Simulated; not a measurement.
# Sn4Sr2Cu2, r2SCAN: a self-consistent calculation at fixed positions

Program: an electronic-structure code (development build), plane waves with its own PAW datasets. The cell is strained, with displaced atoms. It was generated, and needn't be a real material.

## Input

Lengths are in Å, energies in eV and positions fractional. Keys for the starting density, mixing and convergence are left out.

```yaml
crystal:
  lattice:
    - [4.624455, 0.017414, -0.015062]
    - [2.274979, -10.093373, -0.021511]
    - [0.014897, -0.006464, -4.581088]
  atoms:
    - { symbol: Sn, position: [0.071792, 0.90471, 0.74888] }
    - { symbol: Sn, position: [0.91822, 0.100973, 0.296042] }
    - { symbol: Sr, position: [0.366664, 0.250184, 0.796612] }
    - { symbol: Sr, position: [0.564929, 0.794923, 0.231855] }
    - { symbol: Sn, position: [0.771574, 0.475085, 0.79609] }
    - { symbol: Sn, position: [0.260745, 0.485947, 0.251324] }
    - { symbol: Cu, position: [0.21993, 0.683919, 0.674004] }
    - { symbol: Cu, position: [0.80957, 0.316774, 0.198563] }
kpoints:
  mp_grid: { grid: [4, 2, 4], shift: [0.5, 0.0, 0.5] }
magnetization:
  spin_polarized: false
scf:
  occupations: { method: fermi_dirac }
  lower_state_search: "off"
hamiltonian:
  pseudopotentials: { kind: paw }
  xc: r2scan
basis:
  ecutwfc: 500
```

## Result

- Free energy: -44528.5665 eV per cell, -5566.0708 eV per atom (its zero depends on the PAW datasets)
- Energy extrapolated to zero smearing: -44528.5152 eV per cell
- Valence electrons: 114
- k-points at the start of the run: 16
- Spin: not polarised

Electrons near each atom are the smooth valence density's integral over a sphere (radii in Å: Sn 1.40, Sr 1.40, Cu 1.40). The spheres may overlap, only waves up to 11 Å⁻¹ are summed, and the values aren't ionic charges.

| Atom | Electrons |
|---|---|
| Sn 1 | 12.40 |
| Sn 2 | 12.37 |
| Sr 3 | 8.08 |
| Sr 4 | 8.00 |
| Sn 5 | 12.30 |
| Sn 6 | 12.24 |
| Cu 7 | 18.53 |
| Cu 8 | 18.84 |

Long-wave Fourier components of the smooth valence density, as its integral over the cell times exp(-iG·r), in electrons:

| h k l | d, Å | Re | Im |
|---|---|---|---|
| 0 1 0 | 10.102 | -17.1 | -3.95 |
| 0 2 0 | 5.051 | -7.02 | 9.18 |
| 0 0 1 | 4.581 | 0.16 | -1.19 |
| 1 0 0 | 4.515 | 18.4 | -2.71 |
| 1 1 0 | 4.500 | 37.6 | -2.80 |
| 0 1 1 | 4.176 | -30.8 | -11.8 |
| 0 1 -1 | 4.168 | 22.5 | -11.4 |
| 1 -1 0 | 3.825 | -19.0 | 5.49 |
| 1 2 0 | 3.799 | -7.80 | 2.16 |
| 0 2 1 | 3.398 | 6.88 | 12.4 |
| 0 2 -1 | 3.389 | -4.79 | 12.4 |
| 0 3 0 | 3.367 | 3.83 | -4.50 |
| 1 0 1 | 3.225 | 19.9 | 12.7 |
| 1 1 1 | 3.222 | -16.1 | -7.83 |

This state isn't known to be the ground state.
